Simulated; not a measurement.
# La2Co2TbC, PBE: a self-consistent calculation at fixed positions

Program: an electronic-structure code (development build), plane waves with its own PAW datasets. The cell is a known structure type with other elements put in, then strained and with its atoms displaced. It was generated, and needn't be a real material.

## Input

Lengths are in Å, energies in eV and positions fractional. Keys for the starting density, mixing and convergence are left out.

```yaml
crystal:
  lattice:
    - [-2.021014, 3.020917, 4.510709]
    - [4.273126, 0.012251, 0.099422]
    - [2.039158, 3.266057, -4.67174]
  atoms:
    - { symbol: La, position: [0.195399, 0.700603, 0.810715] }
    - { symbol: La, position: [0.807891, 0.309462, 0.185713] }
    - { symbol: Co, position: [0.285746, 0.992721, 0.281002] }
    - { symbol: Co, position: [0.69546, 0.990419, 0.707875] }
    - { symbol: Tb, position: [0.501344, 0.490622, 0.507595] }
    - { symbol: C, position: [0.998256, 0.992414, 0.002145] }
kpoints:
  mp_grid: { grid: [4, 5, 4], shift: [0.5, 0.0, 0.0] }
magnetization:
  spin_polarized: false
scf:
  occupations: { method: fermi_dirac }
  lower_state_search: "off"
hamiltonian:
  pseudopotentials: { kind: paw }
  xc: pbe
basis:
  ecutwfc: 420
```

## Result

- Free energy: -32942.6642 eV per cell, -5490.4440 eV per atom (its zero depends on the PAW datasets)
- Energy extrapolated to zero smearing: -32942.2630 eV per cell
- Valence electrons: 79
- k-points at the start of the run: 40
- Spin: not polarised

Electrons near each atom are the smooth valence density's integral over a sphere (radii in Å: La 1.40, Co 1.39, Tb 1.40, C 1.06). The spheres may overlap, only waves up to 11 Å⁻¹ are summed, and the values aren't ionic charges.

| Atom | Electrons |
|---|---|
| La 1 | 8.25 |
| La 2 | 8.25 |
| Co 3 | 17.19 |
| Co 4 | 17.12 |
| Tb 5 | 17.35 |
| C 6 | 3.83 |

Long-wave Fourier components of the smooth valence density, as its integral over the cell times exp(-iG·r), in electrons:

| h k l | d, Å | Re | Im |
|---|---|---|---|
| 0 0 1 | 5.326 | -13.5 | 0.53 |
| 1 0 0 | 5.080 | -15.6 | -0.39 |
| 1 0 -1 | 4.633 | 37.9 | 1.61 |
| 0 1 0 | 3.948 | 13.6 | 0.96 |
| 1 -1 -1 | 3.811 | 12.9 | -0.66 |
| 0 1 1 | 3.543 | -0.90 | -0.11 |
| 1 -1 0 | 3.519 | -1.97 | -1.24 |
| 1 0 1 | 3.140 | 0.75 | -2.81 |
| 0 1 -1 | 2.897 | 13.7 | 1.01 |
| 1 0 -2 | 2.829 | -19.7 | -0.63 |
| 1 1 0 | 2.828 | 11.9 | -0.31 |
| 1 -1 -2 | 2.801 | 13.7 | 0.55 |
| 2 0 -1 | 2.717 | -22.5 | -0.73 |
| 2 -1 -1 | 2.716 | 9.94 | -0.56 |

This state isn't known to be the ground state.
